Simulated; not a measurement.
# Cs2Au2S2, PBE0: a self-consistent calculation at fixed positions

Program: an electronic-structure code (development build), plane waves with its own PAW datasets. The cell is a known structure type with other elements put in, at an estimated volume. It was generated, and needn't be a real material.

## Input

Lengths are in Å, energies in eV and positions fractional. Keys for the starting density, mixing and convergence are left out.

```yaml
crystal:
  lattice:
    - [3.570628, 4.298209, 0.0]
    - [3.570628, -4.298209, 0.0]
    - [0.0, 0.0, -6.83926]
  atoms:
    - { symbol: Cs, position: [0.3721, 0.6279, 0.75] }
    - { symbol: Cs, position: [0.6279, 0.3721, 0.25] }
    - { symbol: Au, position: [0.0, 0.0, 0.0] }
    - { symbol: Au, position: [0.0, 0.0, 0.5] }
    - { symbol: S, position: [0.8036, 0.1964, 0.75] }
    - { symbol: S, position: [0.1964, 0.8036, 0.25] }
kpoints:
  mp_grid: { grid: [2, 2, 2], shift: [0, 0, 0] }
magnetization:
  spin_polarized: false
scf:
  occupations: { method: fermi_dirac }
hamiltonian:
  pseudopotentials: { kind: paw }
  xc: pbe0
basis:
  ecutwfc: 420
```

## Result

The hybrid ran on the mesh above. Its free energy and density were then corrected to a 4×4×3 mesh, by adding the change that a PBE run showed between the two meshes.

- Free energy: -39458.6529 eV per cell, -6576.4421 eV per atom (its zero depends on the PAW datasets)
- Valence electrons: 68
- k-points at the start of the run: 6
- Spin: not polarised

Electrons near each atom are the smooth valence density's integral over a sphere (radii in Å: Cs 1.40, Au 1.40, S 1.32). The spheres may overlap, only waves up to 11 Å⁻¹ are summed, and the values aren't ionic charges.

| Atom | Electrons |
|---|---|
| Cs 1 | 6.69 |
| Cs 2 | 6.69 |
| Au 3 | 17.86 |
| Au 4 | 17.86 |
| S 5 | 5.35 |
| S 6 | 5.35 |

Long-wave Fourier components of the smooth valence density, as its integral over the cell times exp(-iG·r), in electrons:

| h k l | d, Å | Re | Im |
|---|---|---|---|
| 0 1 0 | 5.493 | 27.2 | 0.00 |
| 1 0 0 | 5.493 | 27.2 | 0.00 |
| 1 -1 0 | 4.298 | 22.8 | 0.00 |
| 0 1 1 | 4.283 | 0.53 | 0.00 |
| 0 1 -1 | 4.283 | -0.53 | 0.00 |
| 1 0 1 | 4.283 | -0.53 | 0.00 |
| 1 0 -1 | 4.283 | 0.53 | 0.00 |
| 1 -1 1 | 3.639 | -12.6 | 0.00 |
| 1 -1 -1 | 3.639 | 12.6 | 0.00 |
| 1 1 0 | 3.571 | 41.3 | 0.00 |
| 0 0 2 | 3.420 | 11.9 | 0.00 |
| 0 1 2 | 2.903 | 25.1 | 0.00 |
| 0 1 -2 | 2.903 | 25.1 | 0.00 |
| 1 0 2 | 2.903 | 25.1 | 0.00 |

This state isn't known to be the ground state.
